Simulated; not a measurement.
# ScS, PBE: a self-consistent calculation at fixed positions

Program: an electronic-structure code (development build), plane waves with its own PAW datasets. The cell matches entry 1539525 of the Crystallography Open Database, at 0.991 times its volume per atom.

## Input

Lengths are in Å, energies in eV and positions fractional. Keys for the starting density, mixing and convergence are left out.

```yaml
crystal:
  lattice:
    - [0.0, 2.57528, 2.57528]
    - [2.57528, 0.0, 2.57528]
    - [2.57528, 2.57528, 0.0]
  atoms:
    - { symbol: Sc, position: [0.5, 0.5, 0.5] }
    - { symbol: S, position: [0.0, 0.0, 0.0] }
kpoints:
  mp_grid: { grid: [6, 6, 6], shift: [0.0, 0.0, 0.0] }
magnetization:
  spin_polarized: false
scf:
  occupations: { method: fermi_dirac }
  lower_state_search: "off"
hamiltonian:
  pseudopotentials: { kind: paw }
  xc: pbe
basis:
  ecutwfc: 420
```

## Result

- Free energy: -3041.6586 eV per cell, -1520.8293 eV per atom (its zero depends on the PAW datasets)
- Energy extrapolated to zero smearing: -3041.6443 eV per cell
- Valence electrons: 17
- k-points at the start of the run: 16
- Spin: not polarised

Electrons near each atom are the smooth valence density's integral over a sphere (radii in Å: Sc 1.40, S 1.32). The spheres may overlap, only waves up to 11 Å⁻¹ are summed, and the values aren't ionic charges.

| Atom | Electrons |
|---|---|
| Sc 1 | 9.75 |
| S 2 | 5.59 |

Long-wave Fourier components of the smooth valence density, as its integral over the cell times exp(-iG·r), in electrons:

| h k l | d, Å | Re | Im |
|---|---|---|---|
| 0 0 1 | 2.974 | -3.67 | 0.00 |
| 0 1 0 | 2.974 | -3.67 | 0.00 |
| 1 0 0 | 2.974 | -3.67 | 0.00 |
| 1 1 1 | 2.974 | -3.67 | 0.00 |
| 0 1 1 | 2.575 | 7.45 | 0.00 |
| 1 0 1 | 2.575 | 7.45 | 0.00 |
| 1 1 0 | 2.575 | 7.45 | 0.00 |
| 0 1 -1 | 1.821 | 4.01 | 0.00 |
| 1 0 -1 | 1.821 | 4.01 | 0.00 |
| 1 1 2 | 1.821 | 4.01 | 0.00 |
| 1 2 1 | 1.821 | 4.01 | 0.00 |
| 1 -1 0 | 1.821 | 4.01 | 0.00 |
| 2 1 1 | 1.821 | 4.01 | 0.00 |
| 0 1 2 | 1.553 | -2.60 | 0.00 |

This state isn't known to be the ground state.
